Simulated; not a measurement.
# Cr4Pb2O4, LDA +U: a self-consistent calculation at fixed positions

Program: an electronic-structure code (development build), plane waves with its own PAW datasets. The cell is a known structure type with other elements put in, at an estimated volume. It was generated, and needn't be a real material.

## Input

Lengths are in Å, energies in eV and positions fractional. Keys for the starting density, mixing and convergence are left out.

```yaml
crystal:
  lattice:
    - [4.13117339, 4.16478527, 0.0]
    - [4.13117339, -4.16478527, 0.0]
    - [4.09263756, 0.0, -4.44742852]
  atoms:
    - { symbol: Cr, position: [0.0, 0.0, 0.0], spin: 3.0 }
    - { symbol: Cr, position: [0.0, 0.0, 0.5], spin: 3.0 }
    - { symbol: Pb, position: [0.3725, 0.6275, 0.75] }
    - { symbol: Pb, position: [0.6275, 0.3725, 0.25] }
    - { symbol: O, position: [0.3541, 0.9875, 0.7899] }
    - { symbol: O, position: [0.0125, 0.6459, 0.7101] }
    - { symbol: O, position: [0.6459, 0.0125, 0.2101] }
    - { symbol: O, position: [0.9875, 0.3541, 0.2899] }
    - { symbol: Cr, position: [0.5, 0.0, 0.0], spin: 3.0 }
    - { symbol: Cr, position: [0.0, 0.5, 0.5], spin: 3.0 }
kpoints:
  mp_grid: { grid: [4, 4, 4], shift: [0.5, 0.5, 0.5] }
magnetization:
  spin_polarized: true
scf:
  occupations: { method: fermi_dirac }
hamiltonian:
  pseudopotentials: { kind: paw }
  xc: lda
  hubbard:
    projectors: all-electron-ortho-atomic
    sites:
      - { species: Cr, l: d, u_eff: 5.18 }
      - { species: O, l: p, u_eff: 0.0 }
    v: [{ species: [Cr, O], l: [d, p], v: 0.85, r_cut: 2.237 }]
basis:
  ecutwfc: 420
```

## Result

- Free energy: -38705.3477 eV per cell, -3870.5348 eV per atom (its zero depends on the PAW datasets)
- Energy extrapolated to zero smearing: -38705.3274 eV per cell
- Valence electrons: 108
- k-points at the start of the run: 32 (the crystal's symmetry wasn't imposed)
- Spin: collinear
- Total spin moment of the cell: about 0.0 μB

Electrons near each atom are the smooth valence density's integral over a sphere (radii in Å: Cr 1.40, Pb 1.40, O 0.95). The spheres may overlap, only waves up to 11 Å⁻¹ are summed, and the values aren't ionic charges. The spin moments are the program's own, from other spheres that don't overlap.

| Atom | Electrons | Spin moment, μB |
|---|---|---|
| Cr 1 | 13.74 | -2.95 |
| Cr 2 | 13.74 | 2.95 |
| Pb 3 | 12.02 | 0.00 |
| Pb 4 | 12.02 | 0.00 |
| O 5 | 5.76 | 0.05 |
| O 6 | 5.76 | -0.05 |
| O 7 | 5.76 | 0.05 |
| O 8 | 5.76 | -0.05 |
| Cr 9 | 13.77 | -2.93 |
| Cr 10 | 13.77 | 2.93 |

Long-wave Fourier components of the smooth valence density, as its integral over the cell times exp(-iG·r), in electrons:

| h k l | d, Å | Re | Im |
|---|---|---|---|
| 0 1 0 | 4.911 | 13.0 | 0.00 |
| 1 0 0 | 4.911 | 13.0 | 0.00 |
| 0 1 1 | 4.883 | 3.48 | 0.00 |
| 1 0 1 | 4.883 | -3.48 | 0.00 |
| 1 -1 0 | 4.165 | -14.4 | 0.00 |
| 1 -1 1 | 3.040 | -2.17 | 0.00 |
| 1 -1 -1 | 3.040 | 2.17 | 0.00 |
| 1 1 0 | 3.040 | 5.37 | 0.00 |
| 1 1 2 | 3.014 | 0.68 | 0.00 |
| 0 2 1 | 2.933 | 24.3 | 0.00 |
| 2 0 1 | 2.933 | -24.3 | 0.00 |
| 0 1 -1 | 2.653 | 36.7 | 0.00 |
| 1 0 -1 | 2.653 | -36.7 | 0.00 |
| 0 1 2 | 2.640 | 26.2 | 0.00 |

This state isn't known to be the ground state.
